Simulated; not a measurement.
# Se4Nb2Na2, r2SCAN: a self-consistent calculation at fixed positions

Program: an electronic-structure code (development build), plane waves with its own PAW datasets. The cell is a crystal's, with a point defect. It was generated, and needn't be a real material.

## Input

Lengths are in Å, energies in eV and positions fractional. Keys for the starting density, mixing and convergence are left out.

```yaml
crystal:
  lattice:
    - [1.684366, 3.136271, 0.048759]
    - [-1.690763, 3.139964, 0.011247]
    - [0.165827, 0.153148, 15.789647]
  atoms:
    - { symbol: Se, position: [0.347156, 0.311484, 0.136537] }
    - { symbol: Se, position: [0.693655, 0.690254, 0.636534] }
    - { symbol: Se, position: [0.396857, 0.320134, 0.365431] }
    - { symbol: Se, position: [0.649348, 0.665253, 0.860267] }
    - { symbol: Nb, position: [0.002567, 0.00148, 0.238115] }
    - { symbol: Na, position: [0.017258, 0.022601, 0.738289] }
    - { symbol: Nb, position: [0.993368, 0.019604, 0.994357] }
    - { symbol: Na, position: [0.983766, 0.03368, 0.50048] }
kpoints:
  mp_grid: { grid: [6, 6, 2], shift: [0.5, 0.0, 0.5] }
magnetization:
  spin_polarized: false
scf:
  occupations: { method: fermi_dirac }
  lower_state_search: "off"
hamiltonian:
  pseudopotentials: { kind: paw }
  xc: r2scan
basis:
  ecutwfc: 500
```

## Result

- Free energy: -34021.7392 eV per cell, -4252.7174 eV per atom (its zero depends on the PAW datasets)
- Energy extrapolated to zero smearing: -34021.6820 eV per cell
- Valence electrons: 108
- k-points at the start of the run: 36
- Spin: not polarised

Electrons near each atom are the smooth valence density's integral over a sphere (radii in Å: Se 1.40, Nb 1.40, Na 1.40). The spheres may overlap, only waves up to 11 Å⁻¹ are summed, and the values aren't ionic charges.

| Atom | Electrons |
|---|---|
| Se 1 | 15.30 |
| Se 2 | 15.00 |
| Se 3 | 15.06 |
| Se 4 | 15.00 |
| Nb 5 | 11.22 |
| Na 6 | 8.63 |
| Nb 7 | 10.90 |
| Na 8 | 8.30 |

Long-wave Fourier components of the smooth valence density, as the integral over the cell of the density times exp(-iG·r), in electrons:

| h k l | d, Å | Re | Im |
|---|---|---|---|
| 0 0 1 | 15.785 | 3.65 | -2.92 |
| 0 0 2 | 7.892 | -8.77 | -2.25 |
| 0 0 3 | 5.261 | 1.17 | 2.43 |
| 0 0 4 | 3.946 | -17.3 | 5.50 |
| 0 0 5 | 3.157 | 2.16 | 0.43 |
| 1 1 0 | 3.138 | 6.15 | -0.64 |
| 1 1 1 | 3.089 | 30.5 | -6.03 |
| 1 1 -1 | 3.066 | -29.7 | 0.91 |
| 0 1 0 | 2.975 | 7.99 | -3.49 |
| 1 0 0 | 2.969 | 1.31 | 3.78 |
| 1 1 2 | 2.935 | 4.11 | 6.67 |
| 1 0 1 | 2.933 | -25.3 | 0.80 |
| 0 1 -1 | 2.929 | 28.0 | 0.38 |
| 0 1 1 | 2.918 | -29.0 | -0.41 |

This state isn't known to be the ground state.
